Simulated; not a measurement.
# OC, r2SCAN: a self-consistent calculation at fixed positions

Program: an electronic-structure code (development build), plane waves with its own PAW datasets. The system is an isolated atom, molecule or cluster in a periodic box.

## Input

Lengths are in Å, energies in eV and positions fractional. Keys for the starting density, mixing and convergence are left out.

```yaml
crystal:
  lattice:
    - [10.805046, 0.0, 0.0]
    - [0.0, 10.843447, 0.0]
    - [0.0, 0.0, 10.369875]
  atoms:
    - { symbol: O, position: [0.466962217, 0.538214636, 0.503827013], spin: 1.0 }
    - { symbol: C, position: [0.533037783, 0.461785364, 0.496172987], spin: 1.0 }
kpoints:
  mp_grid: { grid: [1, 1, 1], shift: [0.0, 0.0, 0.0] }
magnetization:
  spin_polarized: true
scf:
  occupations: { method: gaussian, width: 0.0108 }
hamiltonian:
  pseudopotentials: { kind: paw }
  xc: r2scan
basis:
  ecutwfc: 500
```

## Result

- Free energy: -818.2706 eV per cell, -409.1353 eV per atom (its zero depends on the PAW datasets)
- Energy extrapolated to zero smearing: -818.2706 eV per cell
- Valence electrons: 10
- k-points at the start of the run: 1
- Spin: collinear, with every site's spin moment under 0.01 μB

Electrons near each atom are the smooth valence density's integral over a sphere (radii in Å: O 0.95, C 1.06). The spheres may overlap, only waves up to 11 Å⁻¹ are summed, and the values aren't ionic charges.

| Atom | Electrons |
|---|---|
| O 1 | 6.08 |
| C 2 | 4.93 |

Long-wave Fourier components of the smooth valence density, as its integral over the cell times exp(-iG·r), in electrons:

| h k l | d, Å | Re | Im |
|---|---|---|---|
| 0 1 0 | 10.843 | -9.34 | 0.46 |
| 1 0 0 | 10.805 | -9.42 | -0.40 |
| 0 0 1 | 10.370 | -9.62 | 0.05 |
| 1 1 0 | 7.654 | 9.33 | -0.06 |
| 1 -1 0 | 7.654 | 8.29 | 0.87 |
| 0 1 1 | 7.494 | 8.94 | -0.52 |
| 0 1 -1 | 7.494 | 9.06 | -0.42 |
| 1 0 1 | 7.482 | 9.12 | 0.36 |
| 1 0 -1 | 7.482 | 9.02 | 0.45 |
| 1 1 1 | 6.158 | -8.98 | 0.11 |
| 1 1 -1 | 6.158 | -8.99 | 0.02 |
| 1 -1 1 | 6.158 | -8.10 | -0.83 |
| 1 -1 -1 | 6.158 | -7.89 | -0.93 |
| 0 2 0 | 5.422 | 7.62 | -0.95 |

This state isn't known to be the ground state.
